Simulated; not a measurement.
# Te16Sc16, r2SCAN: a self-consistent calculation at fixed positions

Program: an electronic-structure code (development build), plane waves with its own PAW datasets. The cell is disordered. It was generated, and needn't be a real material.

## Input

Lengths are in Å, energies in eV and positions fractional. Keys for the starting density, mixing and convergence are left out.

```yaml
crystal:
  lattice:
    - [9.525462, 0.747895, 1.542109]
    - [-2.23413, 9.286875, 0.843977]
    - [-1.258973, 0.924524, 9.866638]
  atoms:
    - { symbol: Te, position: [0.245786, 0.908686, 0.030048] }
    - { symbol: Te, position: [0.776501, 0.256145, 0.704595] }
    - { symbol: Te, position: [0.263247, 0.463797, 0.344114] }
    - { symbol: Te, position: [0.564737, 0.788304, 0.760244] }
    - { symbol: Te, position: [0.095189, 0.677146, 0.239811] }
    - { symbol: Te, position: [0.930028, 0.658945, 0.776712] }
    - { symbol: Te, position: [0.552885, 0.210615, 0.084052] }
    - { symbol: Te, position: [0.030164, 0.391224, 0.791286] }
    - { symbol: Te, position: [0.062503, 0.20685, 0.424532] }
    - { symbol: Te, position: [0.122852, 0.616324, 0.979096] }
    - { symbol: Te, position: [0.358801, 0.536409, 0.734861] }
    - { symbol: Te, position: [0.278835, 0.898813, 0.315328] }
    - { symbol: Te, position: [0.75337, 0.066361, 0.971976] }
    - { symbol: Te, position: [0.256321, 0.170284, 0.143419] }
    - { symbol: Te, position: [0.045957, 0.096116, 0.968241] }
    - { symbol: Te, position: [0.481793, 0.683662, 0.38073] }
    - { symbol: Sc, position: [0.563266, 0.399986, 0.312842] }
    - { symbol: Sc, position: [0.801283, 0.654847, 0.14164] }
    - { symbol: Sc, position: [0.643414, 0.471455, 0.833514] }
    - { symbol: Sc, position: [0.745567, 0.706565, 0.53712] }
    - { symbol: Sc, position: [0.891204, 0.974307, 0.718135] }
    - { symbol: Sc, position: [0.20923, 0.191791, 0.690423] }
    - { symbol: Sc, position: [0.526427, 0.807002, 0.071223] }
    - { symbol: Sc, position: [0.426717, 0.085933, 0.492117] }
    - { symbol: Sc, position: [0.490117, 0.085616, 0.818605] }
    - { symbol: Sc, position: [0.878104, 0.452709, 0.426621] }
    - { symbol: Sc, position: [0.985177, 0.318644, 0.132839] }
    - { symbol: Sc, position: [0.750716, 0.137129, 0.380212] }
    - { symbol: Sc, position: [0.94218, 0.922106, 0.281635] }
    - { symbol: Sc, position: [0.136592, 0.63648, 0.543858] }
    - { symbol: Sc, position: [0.385563, 0.485437, 0.045781] }
    - { symbol: Sc, position: [0.248382, 0.851862, 0.739395] }
kpoints:
  mp_grid: { grid: [2, 2, 2], shift: [0.0, 0.0, 0.5] }
magnetization:
  spin_polarized: false
scf:
  occupations: { method: fermi_dirac }
  lower_state_search: "off"
hamiltonian:
  pseudopotentials: { kind: paw }
  xc: r2scan
basis:
  ecutwfc: 500
```

## Result

- Free energy: -146167.8630 eV per cell, -4567.7457 eV per atom (its zero depends on the PAW datasets)
- Energy extrapolated to zero smearing: -146167.2614 eV per cell
- Valence electrons: 432
- k-points at the start of the run: 4
- Spin: not polarised

Electrons near each atom are the smooth valence density's integral over a sphere (radii in Å: Te 1.40, Sc 1.40). The spheres may overlap, only waves up to 11 Å⁻¹ are summed, and the values aren't ionic charges.

| Atom | Electrons |
|---|---|
| Te 1 | 14.31 |
| Te 2 | 14.23 |
| Te 3 | 14.20 |
| Te 4 | 14.14 |
| Te 5 | 14.34 |
| Te 6 | 14.26 |
| Te 7 | 14.16 |
| Te 8 | 14.23 |
| Te 9 | 14.18 |
| Te 10 | 14.29 |
| Te 11 | 14.16 |
| Te 12 | 14.27 |
| Te 13 | 14.24 |
| Te 14 | 14.26 |
| Te 15 | 14.26 |
| Te 16 | 14.16 |
| Sc 17 | 9.36 |
| Sc 18 | 9.28 |
| Sc 19 | 9.35 |
| Sc 20 | 9.33 |
| Sc 21 | 9.29 |
| Sc 22 | 9.37 |
| Sc 23 | 9.37 |
| Sc 24 | 9.34 |
| Sc 25 | 9.39 |
| Sc 26 | 9.39 |
| Sc 27 | 9.33 |
| Sc 28 | 9.33 |
| Sc 29 | 9.31 |
| Sc 30 | 9.43 |
| Sc 31 | 9.40 |
| Sc 32 | 9.39 |

Long-wave Fourier components of the smooth valence density, as the integral over the cell of the density times exp(-iG·r), in electrons:

| h k l | d, Å | Re | Im |
|---|---|---|---|
| 0 0 1 | 9.750 | 28.0 | -0.60 |
| 1 0 0 | 9.558 | 20.5 | -35.6 |
| 0 1 0 | 9.274 | -5.33 | 1.65 |
| 0 1 1 | 7.578 | 19.6 | -9.98 |
| 1 -1 0 | 7.228 | -24.2 | 15.6 |
| 1 0 1 | 7.084 | -30.7 | -3.32 |
| 1 0 -1 | 6.593 | 30.1 | -10.7 |
| 1 1 0 | 6.201 | 9.29 | -7.88 |
| 1 -1 -1 | 6.147 | 11.6 | -1.84 |
| 0 1 -1 | 6.100 | 24.4 | -2.22 |
| 1 1 1 | 5.749 | 9.27 | 4.03 |
| 1 -1 1 | 5.517 | -24.0 | -21.1 |
| 0 0 2 | 4.875 | -33.0 | 22.6 |
| 1 1 -1 | 4.834 | 0.81 | 24.8 |

This state isn't known to be the ground state.
